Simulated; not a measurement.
# MoKNa2F6, PBE: a self-consistent calculation at fixed positions

Program: an electronic-structure code (development build), plane waves with its own PAW datasets. The cell is a known structure type with other elements put in, then strained and with its atoms displaced. It was generated, and needn't be a real material.

## Input

Lengths are in Å, energies in eV and positions fractional. Keys for the starting density, mixing and convergence are left out.

```yaml
crystal:
  lattice:
    - [-0.015552, 4.21186, 4.149214]
    - [4.12279, 0.048026, 4.085636]
    - [4.144933, 4.170424, 0.025884]
  atoms:
    - { symbol: Mo, position: [0.00683, 0.01167, 0.991935] }
    - { symbol: K, position: [0.481651, 0.503834, 0.498352] }
    - { symbol: Na, position: [0.250197, 0.262299, 0.242877] }
    - { symbol: Na, position: [0.748457, 0.75979, 0.742806] }
    - { symbol: F, position: [0.774032, 0.221974, 0.221601] }
    - { symbol: F, position: [0.23549, 0.780866, 0.220356] }
    - { symbol: F, position: [0.232921, 0.76297, 0.770311] }
    - { symbol: F, position: [0.77743, 0.236007, 0.762516] }
    - { symbol: F, position: [0.209166, 0.239297, 0.779353] }
    - { symbol: F, position: [0.768654, 0.767683, 0.240679] }
kpoints:
  mp_grid: { grid: [4, 4, 4], shift: [0.0, 0.0, 0.5] }
magnetization:
  spin_polarized: false
scf:
  occupations: { method: fermi_dirac }
  lower_state_search: "off"
hamiltonian:
  pseudopotentials: { kind: paw }
  xc: pbe
basis:
  ecutwfc: 420
```

## Result

- Free energy: -14320.2514 eV per cell, -1432.0251 eV per atom (its zero depends on the PAW datasets)
- Energy extrapolated to zero smearing: -14320.0580 eV per cell
- Valence electrons: 83
- k-points at the start of the run: 32
- Spin: not polarised

Electrons near each atom are the smooth valence density's integral over a sphere (radii in Å: Mo 1.40, K 1.40, Na 1.40, F 0.96). The spheres may overlap, only waves up to 11 Å⁻¹ are summed, and the values aren't ionic charges.

| Atom | Electrons |
|---|---|
| Mo 1 | 14.29 |
| K 2 | 8.27 |
| Na 3 | 8.11 |
| Na 4 | 8.11 |
| F 5 | 6.82 |
| F 6 | 6.80 |
| F 7 | 6.77 |
| F 8 | 6.78 |
| F 9 | 6.88 |
| F 10 | 6.76 |

Long-wave Fourier components of the smooth valence density, as its integral over the cell times exp(-iG·r), in electrons:

| h k l | d, Å | Re | Im |
|---|---|---|---|
| 1 0 0 | 4.824 | 9.40 | -1.15 |
| 1 1 1 | 4.800 | 9.43 | -1.29 |
| 0 0 1 | 4.760 | 8.86 | 0.48 |
| 0 1 0 | 4.726 | 8.10 | -0.55 |
| 1 0 1 | 4.166 | 14.5 | 0.12 |
| 0 1 1 | 4.141 | 14.6 | -1.85 |
| 1 1 0 | 4.104 | 14.4 | -1.00 |
| 2 1 1 | 2.956 | 15.7 | 0.67 |
| 1 1 2 | 2.940 | 15.6 | -1.00 |
| 1 -1 0 | 2.935 | 15.4 | 3.47 |
| 1 0 -1 | 2.929 | 15.7 | -2.63 |
| 1 2 1 | 2.902 | 15.3 | -3.43 |
| 0 1 -1 | 2.893 | 15.2 | -1.66 |
| 2 0 1 | 2.524 | 2.04 | -0.96 |

This state isn't known to be the ground state.
